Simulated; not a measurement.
# ReTmI6Sr2, a composed functional: a self-consistent calculation at fixed positions

Program: an electronic-structure code (development build), plane waves with its own PAW datasets. The cell is a known structure type with other elements put in, then strained and with its atoms displaced. It was generated, and needn't be a real material.

## Input

Lengths are in Å, energies in eV and positions fractional. Keys for the starting density, mixing and convergence are left out.

```yaml
crystal:
  lattice:
    - [-0.058006, 5.526499, 5.401845]
    - [5.474095, -0.151704, 5.495543]
    - [5.394312, 5.540415, -0.071921]
  atoms:
    - { symbol: Re, position: [0.954178, 0.021367, 0.028027] }
    - { symbol: Tm, position: [0.519467, 0.495695, 0.461427] }
    - { symbol: I, position: [0.783708, 0.227279, 0.260442] }
    - { symbol: I, position: [0.24676, 0.743198, 0.245075] }
    - { symbol: I, position: [0.266968, 0.711916, 0.756429] }
    - { symbol: I, position: [0.690497, 0.261343, 0.827825] }
    - { symbol: I, position: [0.220188, 0.267097, 0.767438] }
    - { symbol: I, position: [0.738579, 0.742048, 0.260028] }
    - { symbol: Sr, position: [0.242309, 0.239288, 0.278492] }
    - { symbol: Sr, position: [0.773526, 0.791887, 0.716619] }
kpoints:
  mp_grid: { grid: [3, 3, 3], shift: [0.0, 0.0, 0.5] }
magnetization:
  spin_polarized: false
scf:
  occupations: { method: fermi_dirac }
  lower_state_search: "off"
hamiltonian:
  pseudopotentials: { kind: paw }
  xc: { exchange: rpw86, correlation: lda }
basis:
  ecutwfc: 420
```

## Result

- Free energy: -77099.8403 eV per cell, -7709.9840 eV per atom (its zero depends on the PAW datasets)
- Energy extrapolated to zero smearing: -77099.6598 eV per cell
- Valence electrons: 160
- k-points at the start of the run: 14
- Spin: not polarised

Electrons near each atom are the smooth valence density's integral over a sphere (radii in Å: Re 1.40, Tm 1.40, I 1.40, Sr 1.40). The spheres may overlap, only waves up to 11 Å⁻¹ are summed, and the values aren't ionic charges.

| Atom | Electrons |
|---|---|
| Re 1 | 13.82 |
| Tm 2 | 21.40 |
| I 3 | 15.45 |
| I 4 | 15.26 |
| I 5 | 15.24 |
| I 6 | 15.26 |
| I 7 | 15.23 |
| I 8 | 15.34 |
| Sr 9 | 7.92 |
| Sr 10 | 7.91 |

Long-wave Fourier components of the smooth valence density, as its integral over the cell times exp(-iG·r), in electrons:

| h k l | d, Å | Re | Im |
|---|---|---|---|
| 0 1 0 | 6.495 | -10.7 | -2.74 |
| 0 0 1 | 6.372 | -2.53 | -9.05 |
| 1 0 0 | 6.352 | -8.45 | 5.05 |
| 1 1 1 | 6.264 | -9.08 | -3.30 |
| 1 0 1 | 5.606 | 45.9 | 0.45 |
| 1 1 0 | 5.483 | 46.2 | 5.31 |
| 0 1 1 | 5.462 | 42.9 | -11.0 |
| 0 1 -1 | 3.979 | 14.9 | -5.43 |
| 1 -1 0 | 3.962 | 16.7 | 9.55 |
| 1 2 1 | 3.876 | 14.8 | -6.35 |
| 1 1 2 | 3.865 | 16.7 | 9.69 |
| 1 0 -1 | 3.863 | 9.13 | 3.98 |
| 2 1 1 | 3.863 | 14.6 | -10.4 |
| 1 -1 1 | 3.419 | -13.2 | 0.15 |

This state isn't known to be the ground state.
